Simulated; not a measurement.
# Mn4Y2, r2SCAN +U: a self-consistent calculation at fixed positions

Program: an electronic-structure code (development build), plane waves with its own PAW datasets. The cell is a crystal's, with a point defect. It was generated, and needn't be a real material.

## Input

Lengths are in Å, energies in eV and positions fractional. Keys for the starting density, mixing and convergence are left out.

```yaml
crystal:
  lattice:
    - [0.00528, 3.7711, 3.79537]
    - [3.797978, 0.013411, 3.787238]
    - [3.86491, 3.8299, -0.053521]
  atoms:
    - { symbol: Mn, position: [0.617251, 0.63906, 0.633177], spin: 4.5 }
    - { symbol: Mn, position: [0.145309, 0.619686, 0.61923], spin: -4.5 }
    - { symbol: Mn, position: [0.604656, 0.643462, 0.136056], spin: -4.5 }
    - { symbol: "Y", position: [0.632611, 0.137284, 0.605694] }
    - { symbol: Mn, position: [0.011102, 0.975254, 0.00492], spin: 4.5 }
    - { symbol: "Y", position: [0.245938, 0.260961, 0.256857] }
kpoints:
  mp_grid: { grid: [4, 4, 4], shift: [0.5, 0.5, 0.0] }
magnetization:
  spin_polarized: true
scf:
  occupations: { method: fermi_dirac }
hamiltonian:
  pseudopotentials: { kind: paw }
  xc: r2scan
  hubbard:
    sites: [{ species: Mn, l: d, u: 5.07, j: 0.48 }]
    projectors: all-electron-ortho-atomic
basis:
  ecutwfc: 500
```

## Result

- Free energy: -23327.2714 eV per cell, -3887.8786 eV per atom (its zero depends on the PAW datasets)
- Energy extrapolated to zero smearing: -23327.1996 eV per cell
- Valence electrons: 82
- k-points at the start of the run: 32
- Spin: collinear
- Total spin moment of the cell: about 0.2 μB

Electrons near each atom are the smooth valence density's integral over a sphere (radii in Å: Mn 1.40, Y 1.40). The spheres may overlap, only waves up to 11 Å⁻¹ are summed, and the values aren't ionic charges. The spin moments are the program's own, from other spheres that don't overlap.

| Atom | Electrons | Spin moment, μB |
|---|---|---|
| Mn 1 | 14.33 | 4.21 |
| Mn 2 | 14.36 | -4.16 |
| Mn 3 | 14.32 | -4.22 |
| Y 4 | 9.45 | 0.02 |
| Mn 5 | 13.89 | 4.70 |
| Y 6 | 9.05 | -0.07 |

Long-wave Fourier components of the smooth valence density, as its integral over the cell times exp(-iG·r), in electrons:

| h k l | d, Å | Re | Im |
|---|---|---|---|
| 0 0 1 | 4.472 | -3.28 | 5.11 |
| 1 1 1 | 4.390 | -1.32 | -5.76 |
| 1 0 0 | 4.381 | -4.03 | 3.32 |
| 0 1 0 | 4.369 | -8.09 | 16.3 |
| 0 1 1 | 3.828 | 6.00 | -2.80 |
| 1 1 0 | 3.817 | 6.58 | -3.73 |
| 1 0 1 | 3.793 | 5.80 | 3.91 |
| 1 0 -1 | 2.725 | 9.47 | -0.19 |
| 1 1 2 | 2.720 | 9.37 | 2.59 |
| 0 1 -1 | 2.707 | 19.2 | 2.58 |
| 1 2 1 | 2.682 | 18.9 | 1.48 |
| 2 1 1 | 2.675 | 9.19 | 2.23 |
| 1 -1 0 | 2.669 | 18.6 | 3.32 |
| 0 1 2 | 2.331 | 26.8 | 17.2 |

This state isn't known to be the ground state.
